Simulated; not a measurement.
# B6Ni3Er2, PBE: a self-consistent calculation at fixed positions

Program: an electronic-structure code (development build), plane waves with its own PAW datasets. The cell matches entry 1511600 of the Crystallography Open Database, at 1.000 times its volume per atom.

## Input

Lengths are in Å, energies in eV and positions fractional. Keys for the starting density, mixing and convergence are left out.

```yaml
crystal:
  lattice:
    - [3.85023, 4.315697, 0.0]
    - [3.85023, -4.315697, 0.0]
    - [0.0, 0.0, -3.461757]
  atoms:
    - { symbol: B, position: [0.326, 0.326, 0.5] }
    - { symbol: B, position: [0.674, 0.674, 0.5] }
    - { symbol: Ni, position: [0.0, 0.0, 0.5] }
    - { symbol: B, position: [0.391, 0.077, 0.5] }
    - { symbol: B, position: [0.609, 0.923, 0.5] }
    - { symbol: B, position: [0.077, 0.391, 0.5] }
    - { symbol: B, position: [0.923, 0.609, 0.5] }
    - { symbol: Ni, position: [0.2246, 0.2246, 0.0] }
    - { symbol: Ni, position: [0.7754, 0.7754, 0.0] }
    - { symbol: Er, position: [0.2728, 0.7272, 0.0] }
    - { symbol: Er, position: [0.7272, 0.2728, 0.0] }
kpoints:
  mp_grid: { grid: [3, 3, 5], shift: [0.5, 0.5, 0.0] }
magnetization:
  spin_polarized: false
scf:
  occupations: { method: fermi_dirac }
  lower_state_search: "off"
hamiltonian:
  pseudopotentials: { kind: paw }
  xc: pbe
basis:
  ecutwfc: 420
```

## Result

- Free energy: -42630.2025 eV per cell, -3875.4730 eV per atom (its zero depends on the PAW datasets)
- Energy extrapolated to zero smearing: -42629.6371 eV per cell
- Valence electrons: 116
- k-points at the start of the run: 12
- Spin: not polarised

Electrons near each atom are the smooth valence density's integral over a sphere (radii in Å: B 1.15, Ni 1.38, Er 1.40). The spheres may overlap, only waves up to 11 Å⁻¹ are summed, and the values aren't ionic charges.

| Atom | Electrons |
|---|---|
| B 1 | 3.79 |
| B 2 | 3.79 |
| Ni 3 | 18.04 |
| B 4 | 3.48 |
| B 5 | 3.48 |
| B 6 | 3.48 |
| B 7 | 3.48 |
| Ni 8 | 18.55 |
| Ni 9 | 18.55 |
| Er 10 | 20.09 |
| Er 11 | 20.09 |

Long-wave Fourier components of the smooth valence density, as its integral over the cell times exp(-iG·r), in electrons:

| h k l | d, Å | Re | Im |
|---|---|---|---|
| 0 1 0 | 5.746 | 14.6 | 0.00 |
| 1 0 0 | 5.746 | 14.6 | 0.00 |
| 1 -1 0 | 4.316 | 13.9 | 0.00 |
| 1 1 0 | 3.850 | 10.1 | 0.00 |
| 0 0 1 | 3.462 | 35.8 | 0.00 |
| 0 1 1 | 2.965 | -12.3 | 0.00 |
| 0 1 -1 | 2.965 | -12.3 | 0.00 |
| 1 0 1 | 2.965 | -12.3 | 0.00 |
| 1 0 -1 | 2.965 | -12.3 | 0.00 |
| 0 2 0 | 2.873 | -38.6 | 0.00 |
| 2 0 0 | 2.873 | -38.6 | 0.00 |
| 1 -1 1 | 2.700 | -13.5 | 0.00 |
| 1 -1 -1 | 2.700 | -13.5 | 0.00 |
| 1 -2 0 | 2.695 | 26.6 | 0.00 |

This state isn't known to be the ground state.
